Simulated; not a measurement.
# TeO2Ho2, PBE: a self-consistent calculation at fixed positions

Program: an electronic-structure code (development build), plane waves with its own PAW datasets. The cell is a known structure type with other elements put in, at an estimated volume. It was generated, and needn't be a real material.

## Input

Lengths are in Å, energies in eV and positions fractional. Keys for the starting density, mixing and convergence are left out.

```yaml
crystal:
  lattice:
    - [0.0, 3.884519, 0.0]
    - [3.884519, 0.0, 0.0]
    - [1.94226, 1.94226, -6.14103]
  atoms:
    - { symbol: Te, position: [0.0, 0.0, 0.0] }
    - { symbol: O, position: [0.25, 0.75, 0.5] }
    - { symbol: O, position: [0.75, 0.25, 0.5] }
    - { symbol: Ho, position: [0.33894, 0.33894, 0.32212], spin: 4, spin_axis: [0.23275, 0.63583, -0.7359] }
    - { symbol: Ho, position: [0.66106, 0.66106, 0.67788], spin: 4, spin_axis: [-0.29447, 0.2155, 0.93105] }
kpoints:
  mp_grid: { grid: [5, 5, 3], shift: [0.5, 0.5, 0.0] }
magnetization:
  noncollinear: true
  spin_orbit: false
scf:
  occupations: { method: cold, width: 0.0128 }
hamiltonian:
  pseudopotentials: { kind: paw }
  xc: pbe
basis:
  ecutwfc: 420
```

## Result

- Free energy: -30762.2073 eV per cell, -6152.4415 eV per atom (its zero depends on the PAW datasets)
- Energy extrapolated to zero smearing: -30762.2073 eV per cell
- Valence electrons: 70
- k-points at the start of the run: 24
- Spin: spinor wavefunctions
- Total spin moment of the cell: about (0.0, 0.0, 0.0) μB

Electrons near each atom are the smooth valence density's integral over a sphere (radii in Å: Te 1.40, O 0.95, Ho 1.40). The spheres may overlap, only waves up to 11 Å⁻¹ are summed, and the values aren't ionic charges. The spin moments are the program's own, under a smooth weight round each atom that overlaps its neighbours', so an atom can show some of a neighbour's spin and they needn't add up to the total.

| Atom | Electrons | Spin moment (x, y, z), μB |
|---|---|---|
| Te 1 | 14.20 | 0.00, 0.00, 0.00 |
| O 2 | 5.76 | 0.00, 0.00, 0.00 |
| O 3 | 5.76 | 0.00, 0.00, 0.00 |
| Ho 4 | 19.00 | 1.09, 0.87, -3.46 |
| Ho 5 | 19.00 | -1.09, -0.87, 3.46 |

Long-wave Fourier components of the smooth valence density, as its integral over the cell times exp(-iG·r), in electrons:

| h k l | d, Å | Re | Im |
|---|---|---|---|
| 0 0 1 | 6.141 | -13.6 | 0.00 |
| 0 1 1 | 3.704 | -5.03 | 0.00 |
| 1 0 1 | 3.704 | -5.03 | 0.00 |
| 0 1 0 | 3.704 | -5.03 | 0.00 |
| 1 0 0 | 3.704 | -5.03 | 0.00 |
| 0 0 2 | 3.071 | 1.97 | 0.00 |
| 0 1 2 | 2.818 | 34.5 | 0.00 |
| 1 0 2 | 2.818 | 34.5 | 0.00 |
| 0 1 -1 | 2.818 | 34.5 | 0.00 |
| 1 0 -1 | 2.818 | 34.5 | 0.00 |
| 1 -1 0 | 2.747 | 25.3 | 0.00 |
| 1 1 1 | 2.747 | 25.3 | 0.00 |
| 1 1 0 | 2.507 | 5.51 | 0.00 |
| 1 1 2 | 2.507 | 5.50 | 0.00 |

This state isn't known to be the ground state. An open f shell has many self-consistent states, and a run often ends in a higher one.
